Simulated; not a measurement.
# FeC2Ni, LDA: a self-consistent calculation at fixed positions

Program: an electronic-structure code (development build), plane waves with its own PAW datasets. The cell is a known structure type with other elements put in, at an estimated volume. It was generated, and needn't be a real material.

## Input

Lengths are in Å, energies in eV and positions fractional. Keys for the starting density, mixing and convergence are left out.

```yaml
crystal:
  lattice:
    - [1.47495478, 2.55469282, 0.0]
    - [-1.47495478, 2.55469282, 0.0]
    - [-1.47495478, 0.85156093, 5.56249341]
  atoms:
    - { symbol: Fe, position: [0.5, 0.0, 0.5] }
    - { symbol: C, position: [0.104, 0.792, 0.312] }
    - { symbol: C, position: [0.896, 0.208, 0.688] }
    - { symbol: Ni, position: [0.0, 0.0, 0.0] }
kpoints:
  mp_grid: { grid: [7, 7, 3], shift: [0.0, 0.5, 0.5] }
magnetization:
  spin_polarized: false
scf:
  occupations: { method: gaussian, width: 0.1548 }
  lower_state_search: "off"
hamiltonian:
  pseudopotentials: { kind: paw }
  xc: lda
basis:
  ecutwfc: 420
```

## Result

- Free energy: -10674.1478 eV per cell, -2668.5370 eV per atom (its zero depends on the PAW datasets)
- Energy extrapolated to zero smearing: -10674.1172 eV per cell
- Valence electrons: 42
- k-points at the start of the run: 44
- Spin: not polarised

Electrons near each atom are the smooth valence density's integral over a sphere (radii in Å: Fe 1.40, C 1.06, Ni 1.38). The spheres may overlap, only waves up to 11 Å⁻¹ are summed, and the values aren't ionic charges.

| Atom | Electrons |
|---|---|
| Fe 1 | 16.70 |
| C 2 | 3.85 |
| C 3 | 3.85 |
| Ni 4 | 18.26 |

Long-wave Fourier components of the smooth valence density, as its integral over the cell times exp(-iG·r), in electrons:

| h k l | d, Å | Re | Im |
|---|---|---|---|
| 0 0 1 | 5.562 | -0.46 | 0.00 |
| 0 0 2 | 2.781 | 20.9 | 0.00 |
| 0 1 1 | 2.525 | 5.03 | 0.00 |
| 1 0 0 | 2.525 | 5.02 | 0.00 |
| 1 1 0 | 2.525 | 5.02 | 0.00 |
| 1 0 -1 | 2.443 | 23.0 | 0.00 |
| 1 1 1 | 2.443 | 23.0 | 0.00 |
| 0 1 0 | 2.443 | 22.9 | 0.00 |
| 0 1 2 | 2.179 | 17.8 | 0.00 |
| 1 1 -1 | 2.179 | 17.8 | 0.00 |
| 1 0 1 | 2.179 | 17.8 | 0.00 |
| 1 0 -2 | 2.029 | -0.24 | 0.00 |
| 1 1 2 | 2.029 | -0.24 | 0.00 |
| 0 1 -1 | 2.029 | -0.23 | 0.00 |

This state isn't known to be the ground state.
